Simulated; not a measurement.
# Br6Cs2U, PBE: a self-consistent calculation at fixed positions

Program: an electronic-structure code (development build), plane waves with its own PAW datasets. The cell matches entry 1530946 of the Crystallography Open Database, at 1.007 times its volume per atom.

## Input

Lengths are in Å, energies in eV and positions fractional. Keys for the starting density, mixing and convergence are left out.

```yaml
crystal:
  lattice:
    - [0.0, 5.54855128, 5.54855128]
    - [5.54855128, 0.0, 5.54855128]
    - [5.54855128, 5.54855128, 0.0]
  atoms:
    - { symbol: Br, position: [0.75, 0.25, 0.25] }
    - { symbol: Br, position: [0.25, 0.75, 0.25] }
    - { symbol: Br, position: [0.25, 0.75, 0.75] }
    - { symbol: Br, position: [0.75, 0.25, 0.75] }
    - { symbol: Br, position: [0.25, 0.25, 0.75] }
    - { symbol: Br, position: [0.75, 0.75, 0.25] }
    - { symbol: Cs, position: [0.25, 0.25, 0.25] }
    - { symbol: Cs, position: [0.75, 0.75, 0.75] }
    - { symbol: U, position: [0.0, 0.0, 0.0] }
kpoints:
  mp_grid: { grid: [3, 3, 3], shift: [0.0, 0.0, 0.0] }
magnetization:
  spin_polarized: true
scf:
  occupations: { method: gaussian, width: 0.1186 }
hamiltonian:
  pseudopotentials: { kind: paw }
  xc: pbe
basis:
  ecutwfc: 420
```

## Result

- Free energy: -42145.8274 eV per cell, -4682.8697 eV per atom (its zero depends on the PAW datasets)
- Energy extrapolated to zero smearing: -42145.8224 eV per cell
- Valence electrons: 74
- k-points at the start of the run: 14 (the crystal's symmetry wasn't imposed)
- Spin: collinear
- Total spin moment of the cell: about 2.0 μB

Electrons near each atom are the smooth valence density's integral over a sphere (radii in Å: Br 1.40, Cs 1.40, U 1.40). The spheres may overlap, only waves up to 11 Å⁻¹ are summed, and the values aren't ionic charges. The spin moments are the program's own, from other spheres that don't overlap.

| Atom | Electrons | Spin moment, μB |
|---|---|---|
| Br 1 | 6.10 | -0.02 |
| Br 2 | 6.10 | -0.02 |
| Br 3 | 6.10 | -0.02 |
| Br 4 | 6.10 | -0.02 |
| Br 5 | 6.10 | -0.02 |
| Br 6 | 6.10 | -0.02 |
| Cs 7 | 6.68 | 0.00 |
| Cs 8 | 6.68 | 0.00 |
| U 9 | 10.88 | 1.93 |

Long-wave Fourier components of the smooth valence density, as the integral over the cell of the density times exp(-iG·r), in electrons:

| h k l | d, Å | Re | Im |
|---|---|---|---|
| 0 0 1 | 6.407 | 11.0 | 0.00 |
| 0 1 0 | 6.407 | 11.0 | 0.00 |
| 1 0 0 | 6.407 | 11.0 | 0.00 |
| 1 1 1 | 6.407 | 11.0 | 0.00 |
| 0 1 1 | 5.549 | 8.72 | 0.00 |
| 1 0 1 | 5.549 | 8.72 | 0.00 |
| 1 1 0 | 5.549 | 8.72 | 0.00 |
| 0 1 -1 | 3.923 | 8.39 | 0.00 |
| 1 0 -1 | 3.923 | 8.39 | 0.00 |
| 1 1 2 | 3.923 | 8.39 | 0.00 |
| 1 2 1 | 3.923 | 8.37 | 0.00 |
| 1 -1 0 | 3.923 | 8.37 | 0.00 |
| 2 1 1 | 3.923 | 8.37 | 0.00 |
| 1 1 -1 | 3.346 | 6.41 | 0.00 |

This state isn't known to be the ground state. An open f shell has many self-consistent states, and a run often ends in a higher one.
